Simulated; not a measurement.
# Cr2W2Ga6, PBE with spin-orbit coupling: a self-consistent calculation at fixed positions

Program: an electronic-structure code (development build), plane waves with its own PAW datasets. The cell is a known structure type with other elements put in, at an estimated volume. It was generated, and needn't be a real material.

## Input

Lengths are in Å, energies in eV and positions fractional. Keys for the starting density, mixing and convergence are left out.

```yaml
crystal:
  lattice:
    - [3.065081, 5.308876, 0.0]
    - [-3.065081, 5.308876, 0.0]
    - [-3.065081, 1.769621, 5.619453]
  atoms:
    - { symbol: Cr, position: [0.35412, 0.29176, 0.06236] }
    - { symbol: Cr, position: [0.64588, 0.70824, 0.93764] }
    - { symbol: W, position: [0.14523, 0.70954, 0.43569] }
    - { symbol: W, position: [0.85477, 0.29046, 0.56431] }
    - { symbol: Ga, position: [0.55162, 0.17986, 0.75906] }
    - { symbol: Ga, position: [0.26852, 0.79256, 0.75906] }
    - { symbol: Ga, position: [0.93892, 0.50946, 0.75906] }
    - { symbol: Ga, position: [0.44838, 0.82014, 0.24094] }
    - { symbol: Ga, position: [0.73148, 0.20744, 0.24094] }
    - { symbol: Ga, position: [0.06108, 0.49054, 0.24094] }
kpoints:
  mp_grid: { grid: [4, 4, 3], shift: [0.0, 0.0, 0.5] }
magnetization:
  noncollinear: true
  spin_orbit: true
scf:
  occupations: { method: fermi_dirac }
hamiltonian:
  pseudopotentials: { kind: paw_fr }
  xc: pbe
basis:
  ecutwfc: 420
```

## Result

- Free energy: -50262.1307 eV per cell, -5026.2131 eV per atom (its zero depends on the PAW datasets)
- Energy extrapolated to zero smearing: -50261.9094 eV per cell
- Valence electrons: 134
- k-points at the start of the run: 26
- Spin: spinor wavefunctions, with every site's spin moment under 0.01 μB

Electrons near each atom are the smooth valence density's integral over a sphere (radii in Å: Cr 1.40, W 1.40, Ga 1.40). The spheres may overlap, only waves up to 11 Å⁻¹ are summed, and the values aren't ionic charges.

| Atom | Electrons |
|---|---|
| Cr 1 | 13.62 |
| Cr 2 | 13.62 |
| W 3 | 12.49 |
| W 4 | 12.49 |
| Ga 5 | 12.37 |
| Ga 6 | 12.37 |
| Ga 7 | 12.37 |
| Ga 8 | 12.37 |
| Ga 9 | 12.37 |
| Ga 10 | 12.37 |

Long-wave Fourier components of the smooth valence density, as its integral over the cell times exp(-iG·r), in electrons:

| h k l | d, Å | Re | Im |
|---|---|---|---|
| 0 0 1 | 5.620 | 5.62 | 0.00 |
| 0 1 1 | 5.064 | -4.26 | 0.00 |
| 1 0 0 | 5.064 | -4.26 | 0.00 |
| 1 1 0 | 5.064 | -4.26 | 0.00 |
| 0 1 0 | 4.492 | -17.8 | 0.00 |
| 1 0 -1 | 4.492 | -17.8 | 0.00 |
| 1 1 1 | 4.492 | -17.8 | 0.00 |
| 1 0 1 | 3.301 | -25.8 | 0.00 |
| 0 1 2 | 3.301 | -25.8 | 0.00 |
| 1 1 -1 | 3.301 | -25.8 | 0.00 |
| 1 -1 -1 | 3.065 | 7.44 | 0.00 |
| 1 2 1 | 3.065 | 7.44 | 0.00 |
| 2 1 0 | 3.065 | 7.44 | 0.00 |
| 0 1 -1 | 2.846 | 2.15 | 0.00 |

A later search on this cell and these settings reached a state 80 meV per atom lower, so the state above isn't the ground state.
